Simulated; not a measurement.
# Sb2Ti6, HSE06: a self-consistent calculation at fixed positions

Program: an electronic-structure code (development build), plane waves with its own PAW datasets. The cell is strained, with displaced atoms. It was generated, and needn't be a real material.

## Input

Lengths are in Å, energies in eV and positions fractional. Keys for the starting density, mixing and convergence are left out.

```yaml
crystal:
  lattice:
    - [5.282756, 0.004979, 0.018237]
    - [0.004979, 5.359131, -0.052442]
    - [0.018237, -0.052442, 5.226097]
  atoms:
    - { symbol: Sb, position: [0.965215, 0.001076, 0.990584] }
    - { symbol: Sb, position: [0.506501, 0.471652, 0.491815] }
    - { symbol: Ti, position: [0.97654, 0.51867, 0.242241] }
    - { symbol: Ti, position: [0.994184, 0.5013, 0.739241] }
    - { symbol: Ti, position: [0.230561, 0.988031, 0.491423] }
    - { symbol: Ti, position: [0.748284, 0.000584, 0.512659] }
    - { symbol: Ti, position: [0.526286, 0.733229, 0.017027] }
    - { symbol: Ti, position: [0.516656, 0.255001, 0.992869] }
kpoints:
  mp_grid: { grid: [2, 2, 2], shift: [0, 0, 0] }
magnetization:
  spin_polarized: false
scf:
  occupations: { method: fermi_dirac }
hamiltonian:
  pseudopotentials: { kind: paw }
  xc: hse06
basis:
  ecutwfc: 420
```

## Result

The hybrid ran on the mesh above. Its free energy and density were then corrected to a 4×4×4 mesh, by adding the change that a PBE run showed between the two meshes.

- Free energy: -27974.0976 eV per cell, -3496.7622 eV per atom (its zero depends on the PAW datasets)
- Valence electrons: 102
- k-points at the start of the run: 8
- Spin: not polarised

Electrons near each atom are the smooth valence density's integral over a sphere (radii in Å: Sb 1.40, Ti 1.40). The spheres may overlap, only waves up to 11 Å⁻¹ are summed, and the values aren't ionic charges.

| Atom | Electrons |
|---|---|
| Sb 1 | 13.36 |
| Sb 2 | 13.34 |
| Ti 3 | 10.90 |
| Ti 4 | 10.86 |
| Ti 5 | 10.80 |
| Ti 6 | 10.93 |
| Ti 7 | 10.89 |
| Ti 8 | 10.90 |

Long-wave Fourier components of the smooth valence density, as its integral over the cell times exp(-iG·r), in electrons:

| h k l | d, Å | Re | Im |
|---|---|---|---|
| 0 1 0 | 5.358 | -1.15 | -0.35 |
| 1 0 0 | 5.283 | 0.91 | 7.88 |
| 0 0 1 | 5.225 | -0.20 | -0.28 |
| 0 1 -1 | 3.779 | 0.46 | -0.28 |
| 1 1 0 | 3.766 | 5.76 | 3.28 |
| 1 -1 0 | 3.758 | 5.54 | -2.86 |
| 1 0 1 | 3.728 | 2.39 | 5.83 |
| 0 1 1 | 3.704 | 4.80 | 2.56 |
| 1 0 -1 | 3.702 | 2.76 | 2.44 |
| 1 -1 1 | 3.079 | -0.41 | 3.22 |
| 1 1 -1 | 3.068 | 1.37 | 0.40 |
| 1 1 1 | 3.042 | -2.99 | 0.57 |
| 1 -1 -1 | 3.024 | 3.05 | 4.03 |
| 0 2 0 | 2.679 | 28.8 | 1.00 |

This state isn't known to be the ground state.
